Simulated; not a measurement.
# Cl8Cd4, PBE: a self-consistent calculation at fixed positions

Program: an electronic-structure code (development build), plane waves with its own PAW datasets. The cell is a known structure type with other elements put in, at an estimated volume. It was generated, and needn't be a real material.

## Input

Lengths are in Å, energies in eV and positions fractional. Keys for the starting density, mixing and convergence are left out.

```yaml
crystal:
  lattice:
    - [6.727385, 0.0, 0.0]
    - [0.0, 8.032559, 0.0]
    - [0.0, 0.0, 6.395349]
  atoms:
    - { symbol: Cl, position: [0.0833, 0.625, 0.0] }
    - { symbol: Cl, position: [0.9167, 0.375, 0.5] }
    - { symbol: Cl, position: [0.4167, 0.125, 0.5] }
    - { symbol: Cl, position: [0.5833, 0.875, 0.0] }
    - { symbol: Cd, position: [0.0833, 0.125, 0.375] }
    - { symbol: Cd, position: [0.9167, 0.875, 0.875] }
    - { symbol: Cd, position: [0.4167, 0.625, 0.875] }
    - { symbol: Cd, position: [0.5833, 0.375, 0.375] }
    - { symbol: Cl, position: [0.0833, 0.125, 0.0] }
    - { symbol: Cl, position: [0.9167, 0.875, 0.5] }
    - { symbol: Cl, position: [0.4167, 0.625, 0.5] }
    - { symbol: Cl, position: [0.5833, 0.375, 0.0] }
kpoints:
  mp_grid: { grid: [3, 3, 3], shift: [0.0, 0.0, 0.0] }
magnetization:
  spin_polarized: false
scf:
  occupations: { method: fermi_dirac, width: 0.061 }
  lower_state_search: "off"
hamiltonian:
  pseudopotentials: { kind: paw }
  xc: pbe
basis:
  ecutwfc: 420
```

## Result

- Free energy: -41665.8556 eV per cell, -3472.1546 eV per atom (its zero depends on the PAW datasets)
- Energy extrapolated to zero smearing: -41665.8556 eV per cell
- Valence electrons: 136
- k-points at the start of the run: 8
- Spin: not polarised

Electrons near each atom are the smooth valence density's integral over a sphere (radii in Å: Cl 1.28, Cd 1.40). The spheres may overlap, only waves up to 11 Å⁻¹ are summed, and the values aren't ionic charges.

| Atom | Electrons |
|---|---|
| Cl 1 | 6.27 |
| Cl 2 | 6.27 |
| Cl 3 | 6.27 |
| Cl 4 | 6.27 |
| Cd 5 | 18.84 |
| Cd 6 | 18.84 |
| Cd 7 | 18.84 |
| Cd 8 | 18.84 |
| Cl 9 | 6.26 |
| Cl 10 | 6.26 |
| Cl 11 | 6.26 |
| Cl 12 | 6.26 |

Long-wave Fourier components of the smooth valence density, as the integral over the cell of the density times exp(-iG·r), in electrons:

| h k l | d, Å | Re | Im |
|---|---|---|---|
| 1 1 0 | 5.157 | 41.6 | 0.00 |
| 1 -1 0 | 5.157 | 41.6 | 0.00 |
| 0 1 1 | 5.003 | -33.7 | 33.7 |
| 0 1 -1 | 5.003 | 33.7 | 33.7 |
| 1 1 1 | 4.015 | -15.7 | 15.6 |
| 1 1 -1 | 4.015 | 15.7 | 15.6 |
| 1 -1 1 | 4.015 | -15.7 | 15.6 |
| 1 -1 -1 | 4.015 | 15.7 | 15.6 |
| 1 2 0 | 3.449 | -46.0 | 0.00 |
| 1 -2 0 | 3.449 | 46.0 | 0.00 |
| 2 0 0 | 3.364 | 45.2 | 0.00 |
| 0 0 2 | 3.198 | 30.7 | 56.0 |
| 2 1 0 | 3.103 | -33.2 | 0.00 |
| 2 -1 0 | 3.103 | 33.2 | 0.00 |

This state isn't known to be the ground state.
